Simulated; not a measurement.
# S2Ni2O2, r2SCAN +U: a self-consistent calculation at fixed positions

Program: an electronic-structure code (development build), plane waves with its own PAW datasets. The cell is a known structure type with other elements put in, then strained and with its atoms displaced. It was generated, and needn't be a real material.

## Input

Lengths are in Å, energies in eV and positions fractional. Keys for the starting density, mixing and convergence are left out.

```yaml
crystal:
  lattice:
    - [3.445131, -0.025476, -0.016636]
    - [-0.025476, 3.322777, -0.039652]
    - [-0.03042, -0.072507, 6.213061]
  atoms:
    - { symbol: S, position: [0.246951, 0.246904, 0.167629] }
    - { symbol: S, position: [0.73255, 0.743792, 0.823601] }
    - { symbol: Ni, position: [0.256574, 0.260907, 0.637903], spin: 2.0 }
    - { symbol: Ni, position: [0.753009, 0.732302, 0.368721], spin: 2.0 }
    - { symbol: O, position: [0.748971, 0.241107, 0.005856] }
    - { symbol: O, position: [0.243856, 0.73662, 0.004097] }
kpoints:
  mp_grid: { grid: [5, 5, 3], shift: [0.0, 0.5, 0.0] }
magnetization:
  spin_polarized: true
scf:
  occupations: { method: cold, width: 0.0243 }
hamiltonian:
  pseudopotentials: { kind: paw }
  xc: r2scan
  hubbard:
    projectors: all-electron-ortho-atomic
    sites: [{ species: Ni, l: d, u_eff: 3.76 }]
basis:
  ecutwfc: 500
```

## Result

- Free energy: -14625.0942 eV per cell, -2437.5157 eV per atom (its zero depends on the PAW datasets)
- Energy extrapolated to zero smearing: -14625.0942 eV per cell
- Valence electrons: 60
- k-points at the start of the run: 38
- Spin: collinear
- Total spin moment of the cell: about 2.1 μB

Electrons near each atom are the smooth valence density's integral over a sphere (radii in Å: S 1.32, Ni 1.38, O 0.95). The spheres may overlap, only waves up to 11 Å⁻¹ are summed, and the values aren't ionic charges. The spin moments are the program's own, from other spheres that don't overlap.

| Atom | Electrons | Spin moment, μB |
|---|---|---|
| S 1 | 5.51 | 0.00 |
| S 2 | 5.40 | 0.00 |
| Ni 3 | 17.14 | 1.03 |
| Ni 4 | 17.12 | 1.03 |
| O 5 | 5.67 | 0.00 |
| O 6 | 5.68 | 0.00 |

Long-wave Fourier components of the smooth valence density, as its integral over the cell times exp(-iG·r), in electrons:

| h k l | d, Å | Re | Im |
|---|---|---|---|
| 0 0 1 | 6.212 | -6.53 | 0.28 |
| 1 0 0 | 3.445 | -0.45 | 0.03 |
| 0 1 0 | 3.322 | -2.75 | -0.02 |
| 0 0 2 | 3.106 | 2.51 | -0.56 |
| 1 0 -1 | 3.025 | -15.7 | 0.38 |
| 1 0 1 | 3.000 | 16.2 | -1.45 |
| 0 1 -1 | 2.959 | -14.4 | -0.77 |
| 0 1 1 | 2.901 | 17.2 | -0.21 |
| 1 -1 0 | 2.410 | 19.7 | -0.80 |
| 1 1 0 | 2.373 | -19.4 | 0.62 |
| 1 0 -2 | 2.318 | 25.6 | 0.26 |
| 0 1 -2 | 2.296 | 25.6 | 1.44 |
| 1 0 2 | 2.295 | -24.8 | 1.42 |
| 1 -1 1 | 2.254 | -22.5 | 1.79 |

This state isn't known to be the ground state.
